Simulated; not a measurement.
# HoIn3, PBEsol +U with spin-orbit coupling: a self-consistent calculation at fixed positions

Program: an electronic-structure code (development build), plane waves with its own PAW datasets. The cell is a known structure type with other elements put in, at an estimated volume. It was generated, and needn't be a real material.

## Input

Lengths are in Å, energies in eV and positions fractional. Keys for the starting density, mixing and convergence are left out.

```yaml
crystal:
  lattice:
    - [4.643233, 0.0, 0.0]
    - [0.0, 4.643233, 0.0]
    - [0.0, 0.0, 4.643233]
  atoms:
    - { symbol: Ho, position: [0.0, 0.0, 0.0] }
    - { symbol: In, position: [0.0, 0.5, 0.5] }
    - { symbol: In, position: [0.5, 0.0, 0.5] }
    - { symbol: In, position: [0.5, 0.5, 0.0] }
kpoints:
  mp_grid: { grid: [4, 4, 4], shift: [0.0, 0.0, 0.0] }
magnetization:
  noncollinear: true
  spin_orbit: true
scf:
  occupations: { method: fermi_dirac }
hamiltonian:
  pseudopotentials: { kind: paw_fr }
  xc: pbesol
  hubbard:
    projectors: all-electron-ortho-atomic
    sites: [{ species: Ho, l: f, u_eff: 7.65 }]
basis:
  ecutwfc: 420
```

## Result

- Free energy: -27801.1255 eV per cell, -6950.2814 eV per atom (its zero depends on the PAW datasets)
- Energy extrapolated to zero smearing: -27801.0743 eV per cell
- Valence electrons: 60
- k-points at the start of the run: 36 (the crystal's symmetry wasn't imposed)
- Spin: spinor wavefunctions, with every site's spin moment under 0.01 μB

Electrons near each atom are the smooth valence density's integral over a sphere (radii in Å: Ho 1.40, In 1.40). The spheres may overlap, only waves up to 11 Å⁻¹ are summed, and the values aren't ionic charges.

| Atom | Electrons |
|---|---|
| Ho 1 | 18.81 |
| In 2 | 11.47 |
| In 3 | 11.47 |
| In 4 | 11.47 |

Eigenvalues of the Hubbard occupation matrices (spin and orbital together):

- Ho 1 4f: 0.00 0.00 0.12 0.12 1.00 1.00 1.00 1.00 1.00 1.00 1.00 1.00 1.00 1.00

Long-wave Fourier components of the smooth valence density, as its integral over the cell times exp(-iG·r), in electrons:

| h k l | d, Å | Re | Im |
|---|---|---|---|
| 0 0 1 | 4.643 | 6.83 | 0.00 |
| 0 1 0 | 4.643 | 6.83 | 0.00 |
| 1 0 0 | 4.643 | 6.83 | 0.00 |
| 0 1 1 | 3.283 | 6.02 | 0.00 |
| 0 1 -1 | 3.283 | 6.02 | 0.00 |
| 1 0 1 | 3.283 | 6.02 | 0.00 |
| 1 0 -1 | 3.283 | 6.02 | 0.00 |
| 1 1 0 | 3.283 | 6.02 | 0.00 |
| 1 -1 0 | 3.283 | 6.02 | 0.00 |
| 1 1 1 | 2.681 | 32.6 | 0.00 |
| 1 1 -1 | 2.681 | 32.6 | 0.00 |
| 1 -1 1 | 2.681 | 32.6 | 0.00 |
| 1 -1 -1 | 2.681 | 32.6 | 0.00 |
| 0 0 2 | 2.322 | 28.1 | 0.00 |

A later search on this cell and these settings reached a state 649 meV per atom lower, so the state above isn't the ground state. An open f shell has many self-consistent states, and a run often ends in a higher one.
